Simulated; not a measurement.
# Cs2FeF6Na, a composed functional: a self-consistent calculation at fixed positions

Program: an electronic-structure code (development build), plane waves with its own PAW datasets. The cell is strained, with displaced atoms. It was generated, and needn't be a real material.

## Input

Lengths are in Å, energies in eV and positions fractional. Keys for the starting density, mixing and convergence are left out.

```yaml
crystal:
  lattice:
    - [-0.076309, 4.585427, 4.377892]
    - [4.578406, -0.088518, 4.390101]
    - [4.49356, 4.51279, -0.003672]
  atoms:
    - { symbol: Cs, position: [0.26381, 0.248809, 0.268525] }
    - { symbol: Cs, position: [0.764475, 0.742064, 0.738593] }
    - { symbol: Fe, position: [0.003786, 0.005119, 0.022831] }
    - { symbol: F, position: [0.752199, 0.207395, 0.235486] }
    - { symbol: F, position: [0.236937, 0.756178, 0.205025] }
    - { symbol: F, position: [0.231666, 0.789016, 0.740805] }
    - { symbol: F, position: [0.790907, 0.240661, 0.761602] }
    - { symbol: F, position: [0.211016, 0.204817, 0.780771] }
    - { symbol: F, position: [0.758933, 0.775644, 0.203188] }
    - { symbol: Na, position: [0.514423, 0.491512, 0.532453] }
kpoints:
  mp_grid: { grid: [2, 2, 2], shift: [0, 0, 0] }
magnetization:
  spin_polarized: false
scf:
  occupations: { method: fermi_dirac, width: 0.1124 }
hamiltonian:
  pseudopotentials: { kind: paw }
  xc: { exchange: pbe, correlation: pbe, exx: { coeff: 0.256 } }
basis:
  ecutwfc: 420
```

## Result

The hybrid ran on the mesh above. Its free energy and density were then corrected to a 4×4×4 mesh, by adding the change that a PBE run showed between the two meshes.

- Free energy: -22171.1842 eV per cell, -2217.1184 eV per atom (its zero depends on the PAW datasets)
- Valence electrons: 85
- k-points at the start of the run: 8
- Spin: not polarised

Electrons near each atom are the smooth valence density's integral over a sphere (radii in Å: Cs 1.40, Fe 1.40, F 0.96, Na 1.40). The spheres may overlap, only waves up to 11 Å⁻¹ are summed, and the values aren't ionic charges.

| Atom | Electrons |
|---|---|
| Cs 1 | 6.70 |
| Cs 2 | 6.70 |
| Fe 3 | 15.78 |
| F 4 | 6.71 |
| F 5 | 6.70 |
| F 6 | 6.69 |
| F 7 | 6.70 |
| F 8 | 6.74 |
| F 9 | 6.69 |
| Na 10 | 8.22 |

Long-wave Fourier components of the smooth valence density, as the integral over the cell of the density times exp(-iG·r), in electrons:

| h k l | d, Å | Re | Im |
|---|---|---|---|
| 0 1 0 | 5.282 | 12.6 | -0.54 |
| 1 0 0 | 5.262 | 11.0 | 0.46 |
| 0 0 1 | 5.156 | 10.5 | 0.12 |
| 1 1 1 | 5.151 | 15.4 | 0.10 |
| 1 0 1 | 4.591 | 22.9 | 0.05 |
| 0 1 1 | 4.572 | 22.8 | -1.70 |
| 1 1 0 | 4.386 | 23.6 | -2.46 |
| 1 -1 0 | 3.298 | 14.8 | -0.67 |
| 1 1 2 | 3.184 | 13.5 | -8.30 |
| 0 1 -1 | 3.177 | 14.4 | 3.57 |
| 1 2 1 | 3.168 | 15.1 | -8.22 |
| 2 1 1 | 3.166 | 14.6 | -6.44 |
| 1 0 -1 | 3.162 | 14.0 | -0.67 |
| 1 -1 1 | 2.785 | 6.50 | 1.34 |

This state isn't known to be the ground state. Spin polarisation was switched off, and a magnetic state may lie much lower.
